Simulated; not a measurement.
# CH4, PBE: a self-consistent calculation at fixed positions

Program: an electronic-structure code (development build), plane waves with its own PAW datasets. The system is an isolated atom, molecule or cluster in a periodic box.

## Input

Lengths are in Å, energies in eV and positions fractional. Keys for the starting density, mixing and convergence are left out.

```yaml
crystal:
  lattice:
    - [12.768859, 0.0, 0.0]
    - [0.0, 12.747108, 0.0]
    - [0.0, 0.0, 12.80002]
  atoms:
    - { symbol: C, position: [0.481690375, 0.489993629, 0.503918674] }
    - { symbol: H, position: [0.560126174, 0.504757639, 0.539708053] }
    - { symbol: H, position: [0.439873826, 0.445959352, 0.561197011] }
    - { symbol: H, position: [0.446662627, 0.559375596, 0.487149779] }
    - { symbol: H, position: [0.492774179, 0.440624404, 0.438802989] }
kpoints:
  mp_grid: { grid: [1, 1, 1], shift: [0.0, 0.0, 0.0] }
magnetization:
  spin_polarized: false
scf:
  occupations: { method: fixed }
  lower_state_search: "off"
hamiltonian:
  pseudopotentials: { kind: paw }
  xc: pbe
basis:
  ecutwfc: 420
```

## Result

- Free energy: -315.5135 eV per cell, -63.1027 eV per atom (its zero depends on the PAW datasets)
- Valence electrons: 8
- k-points at the start of the run: 1
- Spin: not polarised

Electrons near each atom are the smooth valence density's integral over a sphere (radii in Å: C 1.06, H 0.66). The spheres may overlap, only waves up to 11 Å⁻¹ are summed, and the values aren't ionic charges.

| Atom | Electrons |
|---|---|
| C 1 | 4.72 |
| H 2 | 0.84 |
| H 3 | 0.90 |
| H 4 | 0.97 |
| H 5 | 0.92 |

Long-wave Fourier components of the smooth valence density, as its integral over the cell times exp(-iG·r), in electrons:

| h k l | d, Å | Re | Im |
|---|---|---|---|
| 0 0 1 | 12.800 | -7.62 | 0.26 |
| 1 0 0 | 12.769 | -7.57 | -0.81 |
| 0 1 0 | 12.747 | -7.60 | -0.54 |
| 1 0 1 | 9.040 | 7.23 | 0.55 |
| 1 0 -1 | 9.040 | 7.20 | 0.99 |
| 0 1 1 | 9.032 | 7.25 | 0.23 |
| 0 1 -1 | 9.032 | 7.22 | 0.74 |
| 1 1 0 | 9.021 | 7.14 | 1.27 |
| 1 -1 0 | 9.021 | 7.25 | 0.23 |
| 1 1 1 | 7.374 | -6.83 | -1.00 |
| 1 1 -1 | 7.374 | -6.79 | -1.35 |
| 1 -1 1 | 7.374 | -6.91 | 0.01 |
| 1 -1 -1 | 7.374 | -6.90 | -0.51 |
| 0 0 2 | 6.400 | 6.58 | -0.46 |

This state isn't known to be the ground state.
